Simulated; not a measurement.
# K2Sb2Al2O7, r2SCAN: a self-consistent calculation at fixed positions

Program: an electronic-structure code (development build), plane waves with its own PAW datasets. The cell is disordered. It was generated, and needn't be a real material.

## Input

Lengths are in Å, energies in eV and positions fractional. Keys for the starting density, mixing and convergence are left out.

```yaml
crystal:
  lattice:
    - [6.338834, 0.950281, -0.010746]
    - [1.203684, 6.665822, 0.050227]
    - [0.17654, -1.03748, 5.606374]
  atoms:
    - { symbol: K, position: [0.75127, 0.760903, 0.111047] }
    - { symbol: K, position: [0.349404, 0.47281, 0.930982] }
    - { symbol: Sb, position: [0.976855, 0.946156, 0.583283] }
    - { symbol: Sb, position: [0.346543, 0.083092, 0.494398] }
    - { symbol: Al, position: [0.572068, 0.684345, 0.593256] }
    - { symbol: Al, position: [0.867787, 0.30586, 0.348949] }
    - { symbol: O, position: [0.974845, 0.608178, 0.660641] }
    - { symbol: O, position: [0.09715, 0.501987, 0.345549] }
    - { symbol: O, position: [0.508144, 0.317419, 0.350374] }
    - { symbol: O, position: [0.620128, 0.046706, 0.787394] }
    - { symbol: O, position: [0.850744, 0.109508, 0.987731] }
    - { symbol: O, position: [0.908487, 0.361024, 0.750284] }
    - { symbol: O, position: [0.105238, 0.193968, 0.954106] }
kpoints:
  mp_grid: { grid: [3, 3, 3], shift: [0.0, 0.5, 0.0] }
magnetization:
  spin_polarized: false
scf:
  occupations: { method: fermi_dirac, width: 0.0168 }
  lower_state_search: "off"
hamiltonian:
  pseudopotentials: { kind: paw }
  xc: r2scan
basis:
  ecutwfc: 500
```

## Result

- Free energy: -21125.4357 eV per cell, -1625.0335 eV per atom (its zero depends on the PAW datasets)
- Energy extrapolated to zero smearing: -21125.4349 eV per cell
- Valence electrons: 96
- k-points at the start of the run: 14
- Spin: not polarised

Electrons near each atom are the smooth valence density's integral over a sphere (radii in Å: K 1.40, Sb 1.40, Al 1.40, O 0.95). The spheres may overlap, only waves up to 11 Å⁻¹ are summed, and the values aren't ionic charges.

| Atom | Electrons |
|---|---|
| K 1 | 7.89 |
| K 2 | 7.84 |
| Sb 3 | 12.84 |
| Sb 4 | 12.90 |
| Al 5 | 1.71 |
| Al 6 | 1.73 |
| O 7 | 5.38 |
| O 8 | 5.35 |
| O 9 | 5.43 |
| O 10 | 5.45 |
| O 11 | 5.39 |
| O 12 | 5.38 |
| O 13 | 5.32 |

Long-wave Fourier components of the smooth valence density, as the integral over the cell of the density times exp(-iG·r), in electrons:

| h k l | d, Å | Re | Im |
|---|---|---|---|
| 0 1 0 | 6.314 | 10.7 | -12.5 |
| 1 0 0 | 6.058 | 13.3 | 0.89 |
| 0 0 1 | 5.615 | -10.8 | 12.2 |
| 1 1 0 | 5.325 | -10.0 | 10.8 |
| 0 1 -1 | 4.619 | -12.2 | -8.40 |
| 1 0 1 | 4.246 | -4.99 | 20.0 |
| 1 1 -1 | 4.065 | 3.62 | -5.25 |
| 1 0 -1 | 4.002 | 1.19 | -0.01 |
| 0 1 1 | 3.871 | -7.83 | 5.25 |
| 1 -1 0 | 3.796 | 8.50 | -1.29 |
| 1 1 1 | 3.690 | 6.15 | 3.15 |
| 1 -1 1 | 3.377 | 2.11 | 19.8 |
| 1 2 0 | 3.271 | -1.53 | -8.03 |
| 2 1 0 | 3.163 | 2.36 | -0.08 |

This state isn't known to be the ground state.
